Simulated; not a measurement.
# YbAg, PBEsol with spin-orbit coupling: a self-consistent calculation at fixed positions

Program: an electronic-structure code (development build), plane waves with its own PAW datasets. The cell is a known structure type with other elements put in, then strained and with its atoms displaced. It was generated, and needn't be a real material.

## Input

Lengths are in Å, energies in eV and positions fractional. Keys for the starting density, mixing and convergence are left out.

```yaml
crystal:
  lattice:
    - [3.505164, -0.000192, 0.010022]
    - [-0.000192, 3.510952, 0.000894]
    - [0.010022, 0.000894, 3.501239]
  atoms:
    - { symbol: Yb, position: [0.04943, 0.972737, 0.975828] }
    - { symbol: Ag, position: [0.554153, 0.37259, 0.421554] }
kpoints:
  mp_grid: { grid: [5, 5, 5], shift: [0.5, 0.5, 0.5] }
magnetization:
  noncollinear: true
  spin_orbit: true
scf:
  occupations: { method: fermi_dirac, width: 0.0429 }
hamiltonian:
  pseudopotentials: { kind: paw_fr }
  xc: pbesol
basis:
  ecutwfc: 420
```

## Result

- Free energy: -21217.0456 eV per cell, -10608.5228 eV per atom (its zero depends on the PAW datasets)
- Energy extrapolated to zero smearing: -21217.0373 eV per cell
- Valence electrons: 43
- k-points at the start of the run: 63
- Spin: spinor wavefunctions, with every site's spin moment under 0.01 μB

Electrons near each atom are the smooth valence density's integral over a sphere (radii in Å: Yb 1.40, Ag 1.40). The spheres may overlap, only waves up to 11 Å⁻¹ are summed, and the values aren't ionic charges.

| Atom | Electrons |
|---|---|
| Yb 1 | 22.15 |
| Ag 2 | 18.22 |

Long-wave Fourier components of the smooth valence density, as its integral over the cell times exp(-iG·r), in electrons:

| h k l | d, Å | Re | Im |
|---|---|---|---|
| 0 1 0 | 3.511 | 7.89 | -7.02 |
| 1 0 0 | 3.505 | 3.82 | -0.79 |
| 0 0 1 | 3.501 | 5.34 | -3.93 |
| 1 0 1 | 2.484 | 24.8 | -0.66 |
| 1 -1 0 | 2.481 | 17.2 | -16.4 |
| 1 1 0 | 2.480 | 23.9 | 2.74 |
| 0 1 1 | 2.480 | 16.6 | 14.8 |
| 0 1 -1 | 2.478 | 24.6 | 3.51 |
| 1 0 -1 | 2.470 | 20.0 | -14.3 |
| 1 1 1 | 2.028 | 7.27 | -6.70 |
| 1 -1 1 | 2.028 | 4.77 | 1.15 |
| 1 -1 -1 | 2.021 | 10.3 | 1.18 |
| 1 1 -1 | 2.020 | 3.21 | -3.19 |
| 0 2 0 | 1.756 | 9.32 | 10.2 |

This state isn't known to be the ground state.
